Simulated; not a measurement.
# Eu6Hg8, PBE: a self-consistent calculation at fixed positions

Program: an electronic-structure code (development build), plane waves with its own PAW datasets. The cell is a known structure type with other elements put in, then strained and with its atoms displaced. It was generated, and needn't be a real material.

## Input

Lengths are in Å, energies in eV and positions fractional. Keys for the starting density, mixing and convergence are left out.

```yaml
crystal:
  lattice:
    - [-7.214528, -0.074208, 2.980803]
    - [0.029761, -0.079516, 6.034479]
    - [0.056772, 8.847829, 2.898859]
  atoms:
    - { symbol: Eu, position: [0.507239, 0.165287, 0.151256] }
    - { symbol: Eu, position: [0.515937, 0.836394, 0.833529] }
    - { symbol: Eu, position: [0.99469, 0.918554, 0.646209] }
    - { symbol: Eu, position: [0.023114, 0.563532, 0.331496] }
    - { symbol: Hg, position: [0.835518, 0.815599, 0.011885] }
    - { symbol: Hg, position: [0.167146, 0.633278, 0.006634] }
    - { symbol: Hg, position: [0.671042, 0.954969, 0.490026] }
    - { symbol: Hg, position: [0.347905, 0.066327, 0.507477] }
    - { symbol: Hg, position: [0.31262, 0.41647, 0.827215] }
    - { symbol: Hg, position: [0.679554, 0.600884, 0.141927] }
    - { symbol: Hg, position: [0.193384, 0.98954, 0.349276] }
    - { symbol: Hg, position: [0.835029, 0.502808, 0.670433] }
    - { symbol: Eu, position: [0.980311, 0.273131, 0.991338] }
    - { symbol: Eu, position: [0.492948, 0.515895, 0.471744] }
kpoints:
  mp_grid: { grid: [3, 4, 2], shift: [0.0, 0.0, 0.0] }
magnetization:
  spin_polarized: false
scf:
  occupations: { method: fermi_dirac }
  lower_state_search: "off"
hamiltonian:
  pseudopotentials: { kind: paw }
  xc: pbe
basis:
  ecutwfc: 420
```

## Result

- Free energy: -163061.8203 eV per cell, -11647.2729 eV per atom (its zero depends on the PAW datasets)
- Energy extrapolated to zero smearing: -163059.1671 eV per cell
- Valence electrons: 262
- k-points at the start of the run: 14
- Spin: not polarised

Electrons near each atom are the smooth valence density's integral over a sphere (radii in Å: Eu 1.40, Hg 1.40). The spheres may overlap, only waves up to 11 Å⁻¹ are summed, and the values aren't ionic charges.

| Atom | Electrons |
|---|---|
| Eu 1 | 14.74 |
| Eu 2 | 14.75 |
| Eu 3 | 14.75 |
| Eu 4 | 14.73 |
| Hg 5 | 19.42 |
| Hg 6 | 19.06 |
| Hg 7 | 18.97 |
| Hg 8 | 19.24 |
| Hg 9 | 18.84 |
| Hg 10 | 19.23 |
| Hg 11 | 19.03 |
| Hg 12 | 18.72 |
| Eu 13 | 14.76 |
| Eu 14 | 14.74 |

Long-wave Fourier components of the smooth valence density, as its integral over the cell times exp(-iG·r), in electrons:

| h k l | d, Å | Re | Im |
|---|---|---|---|
| 0 0 1 | 8.885 | 0.56 | -1.54 |
| 1 0 0 | 7.229 | -0.14 | 0.94 |
| 1 0 -1 | 5.634 | 18.2 | 4.21 |
| 1 0 1 | 5.581 | 16.4 | 10.9 |
| 0 1 0 | 5.362 | -3.44 | 28.8 |
| 1 1 0 | 5.338 | -39.8 | 4.44 |
| 0 1 1 | 5.299 | -36.8 | 1.15 |
| 1 1 1 | 5.253 | -8.34 | 23.4 |
| 0 0 2 | 4.442 | 41.2 | -0.60 |
| 0 1 -1 | 4.107 | -32.1 | 16.7 |
| 1 1 -1 | 4.107 | 1.34 | 17.0 |
| 0 1 2 | 4.023 | 22.9 | 13.4 |
| 1 1 2 | 3.993 | -7.93 | 18.8 |
| 1 0 -2 | 3.801 | -47.9 | 8.93 |

This state isn't known to be the ground state.
